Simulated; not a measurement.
# Na5ErCo, PBE: a self-consistent calculation at fixed positions

Program: an electronic-structure code (development build), plane waves with its own PAW datasets. The cell is a crystal's, with a point defect. It was generated, and needn't be a real material.

## Input

Lengths are in Å, energies in eV and positions fractional. Keys for the starting density, mixing and convergence are left out.

```yaml
crystal:
  lattice:
    - [4.514311, -0.034637, 0.03044]
    - [-0.034637, 4.366431, -0.082076]
    - [0.048346, -0.130356, 7.119655]
  atoms:
    - { symbol: Na, position: [0.002697, 0.490546, 0.336595] }
    - { symbol: Na, position: [0.512268, 0.0538, 0.309256] }
    - { symbol: Na, position: [0.981976, 0.49715, 0.688078] }
    - { symbol: Na, position: [0.529575, 0.006978, 0.695453] }
    - { symbol: Er, position: [0.005534, 0.019742, 0.000974] }
    - { symbol: Co, position: [0.981046, 0.993237, 0.493974] }
    - { symbol: Na, position: [0.479106, 0.472183, 0.985069] }
kpoints:
  mp_grid: { grid: [4, 4, 3], shift: [0.5, 0.5, 0.5] }
magnetization:
  spin_polarized: false
scf:
  occupations: { method: fermi_dirac }
  lower_state_search: "off"
hamiltonian:
  pseudopotentials: { kind: paw }
  xc: pbe
basis:
  ecutwfc: 420
```

## Result

- Free energy: -24637.7136 eV per cell, -3519.6734 eV per atom (its zero depends on the PAW datasets)
- Energy extrapolated to zero smearing: -24637.3324 eV per cell
- Valence electrons: 84
- k-points at the start of the run: 24
- Spin: not polarised

Electrons near each atom are the smooth valence density's integral over a sphere (radii in Å: Na 1.40, Er 1.40, Co 1.39). The spheres may overlap, only waves up to 11 Å⁻¹ are summed, and the values aren't ionic charges.

| Atom | Electrons |
|---|---|
| Na 1 | 8.62 |
| Na 2 | 8.57 |
| Na 3 | 8.60 |
| Na 4 | 8.56 |
| Er 5 | 20.06 |
| Co 6 | 16.47 |
| Na 7 | 8.52 |

Long-wave Fourier components of the smooth valence density, as its integral over the cell times exp(-iG·r), in electrons:

| h k l | d, Å | Re | Im |
|---|---|---|---|
| 0 0 1 | 7.115 | -1.10 | 0.71 |
| 1 0 0 | 4.514 | 25.1 | 2.89 |
| 0 1 0 | 4.364 | 24.3 | -6.28 |
| 1 0 1 | 3.834 | -7.47 | -4.92 |
| 1 0 -1 | 3.789 | -4.56 | -3.28 |
| 0 1 -1 | 3.783 | -1.10 | -1.27 |
| 0 1 1 | 3.660 | -5.18 | -3.93 |
| 0 0 2 | 3.558 | 17.6 | 3.77 |
| 1 -1 0 | 3.162 | 7.94 | 1.16 |
| 1 1 0 | 3.114 | 7.74 | 4.77 |
| 1 -1 1 | 2.928 | 17.3 | -0.30 |
| 1 1 -1 | 2.871 | 16.6 | -2.47 |
| 1 -1 -1 | 2.851 | 19.8 | 0.89 |
| 1 1 1 | 2.835 | 19.4 | -4.03 |

This state isn't known to be the ground state.
